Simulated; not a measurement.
# InPbCoTeO6, PBE +U: a self-consistent calculation at fixed positions

Program: an electronic-structure code (development build), plane waves with its own PAW datasets. The cell is a crystal's, with a point defect. It was generated, and needn't be a real material.

## Input

Lengths are in Å, energies in eV and positions fractional. Keys for the starting density, mixing and convergence are left out.

```yaml
crystal:
  lattice:
    - [-2.579479, 2.713531, 3.98695]
    - [2.661506, -2.809094, 4.112562]
    - [2.542581, 2.772196, -4.054543]
  atoms:
    - { symbol: In, position: [0.215527, 0.757417, 0.494884] }
    - { symbol: Pb, position: [0.753675, 0.26532, 0.519073] }
    - { symbol: Co, position: [0.993714, 0.996513, 0.005988], spin: 3.0 }
    - { symbol: Te, position: [0.499502, 0.516022, 0.0118] }
    - { symbol: O, position: [0.255453, 0.244654, 0.525867] }
    - { symbol: O, position: [0.281671, 0.746131, 0.998687] }
    - { symbol: O, position: [0.752952, 0.727717, 0.485671] }
    - { symbol: O, position: [0.747831, 0.253934, 0.989091] }
    - { symbol: O, position: [0.265798, 0.294372, 0.985896] }
    - { symbol: O, position: [0.752518, 0.720528, 0.97167] }
kpoints:
  mp_grid: { grid: [4, 4, 5], shift: [0.5, 0.0, 0.0] }
magnetization:
  spin_polarized: true
scf:
  occupations: { method: fermi_dirac, width: 0.0254 }
hamiltonian:
  pseudopotentials: { kind: paw }
  xc: pbe
  hubbard:
    projectors: all-electron-ortho-atomic
    sites: [{ species: Co, l: d, u_eff: 1.06 }]
basis:
  ecutwfc: 420
```

## Result

- Free energy: -33005.3072 eV per cell, -3300.5307 eV per atom (its zero depends on the PAW datasets)
- Energy extrapolated to zero smearing: -33005.3060 eV per cell
- Valence electrons: 96
- k-points at the start of the run: 40
- Spin: collinear
- Total spin moment of the cell: about 3.0 μB

Electrons near each atom are the smooth valence density's integral over a sphere (radii in Å: In 1.40, Pb 1.40, Co 1.39, Te 1.40, O 0.95). The spheres may overlap, only waves up to 11 Å⁻¹ are summed, and the values aren't ionic charges. The spin moments are the program's own, from other spheres that don't overlap.

| Atom | Electrons | Spin moment, μB |
|---|---|---|
| In 1 | 11.19 | 0.01 |
| Pb 2 | 11.88 | 0.00 |
| Co 3 | 16.96 | 2.43 |
| Te 4 | 16.67 | 0.01 |
| O 5 | 5.85 | 0.07 |
| O 6 | 5.94 | 0.04 |
| O 7 | 5.87 | 0.04 |
| O 8 | 5.77 | 0.07 |
| O 9 | 5.88 | 0.03 |
| O 10 | 5.73 | 0.06 |

Eigenvalues of the Hubbard occupation matrices (spin up; spin down):

- Co 3 3d: 0.98 0.98 0.99 0.99 1.00; 0.10 0.13 0.18 0.95 0.98

Long-wave Fourier components of the smooth valence density, as its integral over the cell times exp(-iG·r), in electrons:

| h k l | d, Å | Re | Im |
|---|---|---|---|
| 0 1 -1 | 4.592 | -1.85 | 1.87 |
| 1 0 0 | 4.491 | 3.21 | 1.25 |
| 0 1 0 | 4.420 | -1.11 | 1.18 |
| 1 0 -1 | 4.336 | -0.20 | -0.11 |
| 1 1 -1 | 4.048 | 17.2 | 1.89 |
| 1 -1 0 | 3.800 | 16.8 | -1.89 |
| 0 0 1 | 3.749 | 16.6 | 1.52 |
| 0 2 -1 | 2.816 | 26.7 | 2.44 |
| 1 1 -2 | 2.752 | 26.2 | 4.07 |
| 1 1 0 | 2.749 | 25.7 | -0.14 |
| 1 -1 1 | 2.742 | 25.3 | 4.48 |
| 2 0 -1 | 2.728 | 25.3 | 9.03 |
| 1 -1 -1 | 2.601 | 23.9 | 5.32 |
| 1 2 -2 | 2.445 | 4.88 | 0.95 |

This state isn't known to be the ground state.
